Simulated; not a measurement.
# Mn8S8, revPBE: a self-consistent calculation at fixed positions

Program: an electronic-structure code (development build), plane waves with its own PAW datasets. The cell is a slab in vacuum. It was generated, and needn't be a real material.

## Input

Lengths are in Å, energies in eV and positions fractional. Keys for the starting density, mixing and convergence are left out.

```yaml
crystal:
  lattice:
    - [4.030136, 0.0, 0.0]
    - [1.949755, 3.504684, 0.0]
    - [0.0, 0.0, 40.88415482]
  atoms:
    - { symbol: Mn, position: [0.087721, 0.18829, 0.20790451] }
    - { symbol: Mn, position: [0.474752, 0.446606, 0.28532577] }
    - { symbol: Mn, position: [0.839197, 0.803379, 0.369131] }
    - { symbol: Mn, position: [0.208578, 0.176109, 0.44660959] }
    - { symbol: Mn, position: [0.571699, 0.441554, 0.52650714] }
    - { symbol: Mn, position: [0.929579, 0.825426, 0.61037267] }
    - { symbol: Mn, position: [0.28128, 0.215316, 0.68494398] }
    - { symbol: Mn, position: [0.628723, 0.629449, 0.7723287] }
    - { symbol: S, position: [0.504207, 0.433209, 0.22841073] }
    - { symbol: S, position: [0.833567, 0.805205, 0.31051864] }
    - { symbol: S, position: [0.157534, 0.190277, 0.38398575] }
    - { symbol: S, position: [0.508309, 0.497332, 0.46728189] }
    - { symbol: S, position: [0.956321, 0.755857, 0.54738603] }
    - { symbol: S, position: [0.239999, 0.214557, 0.6326543] }
    - { symbol: S, position: [0.668008, 0.52227, 0.7085542] }
    - { symbol: S, position: [0.030846, 0.774724, 0.7920955] }
kpoints:
  mp_grid: { grid: [5, 5, 1], shift: [0.5, 0.5, 0.0] }
magnetization:
  spin_polarized: false
scf:
  occupations: { method: fermi_dirac }
  lower_state_search: "off"
hamiltonian:
  pseudopotentials: { kind: paw }
  xc: revpbe
efield:
  axis: 3
  dipole_correction: true
basis:
  ecutwfc: 420
```

## Result

- Free energy: -38444.5906 eV per cell, -2402.7869 eV per atom (its zero depends on the PAW datasets)
- Energy extrapolated to zero smearing: -38443.9375 eV per cell
- Valence electrons: 168
- k-points at the start of the run: 13
- Spin: not polarised

Electrons near each atom are the smooth valence density's integral over a sphere (radii in Å: Mn 1.40, S 1.32). The spheres may overlap, only waves up to 11 Å⁻¹ are summed, and the values aren't ionic charges.

| Atom | Electrons |
|---|---|
| Mn 1 | 14.11 |
| Mn 2 | 14.10 |
| Mn 3 | 14.29 |
| Mn 4 | 14.09 |
| Mn 5 | 14.13 |
| Mn 6 | 14.06 |
| Mn 7 | 14.33 |
| Mn 8 | 14.27 |
| S 9 | 5.38 |
| S 10 | 5.25 |
| S 11 | 5.34 |
| S 12 | 5.30 |
| S 13 | 5.26 |
| S 14 | 5.43 |
| S 15 | 5.22 |
| S 16 | 5.32 |

Long-wave Fourier components of the smooth valence density, as its integral over the cell times exp(-iG·r), in electrons:

| h k l | d, Å | Re | Im |
|---|---|---|---|
| 0 0 1 | 40.884 | -75.2 | -3.29 |
| 0 0 2 | 20.442 | -33.1 | -1.65 |
| 0 0 3 | 13.628 | 6.86 | 1.26 |
| 0 0 4 | 10.221 | 19.9 | 4.39 |
| 0 0 5 | 8.177 | 13.5 | -2.89 |
| 0 0 6 | 6.814 | -4.01 | 0.29 |
| 0 0 7 | 5.841 | -22.4 | 1.15 |
| 0 0 8 | 5.111 | -5.37 | -7.85 |
| 0 0 9 | 4.543 | 13.7 | 3.70 |
| 0 0 10 | 4.088 | 18.7 | 11.1 |
| 0 0 11 | 3.717 | 6.11 | 5.66 |
| 1 0 0 | 3.522 | -0.58 | -2.04 |
| 1 0 1 | 3.509 | -5.82 | -3.77 |
| 1 0 -1 | 3.509 | 3.81 | 5.75 |

This state isn't known to be the ground state.
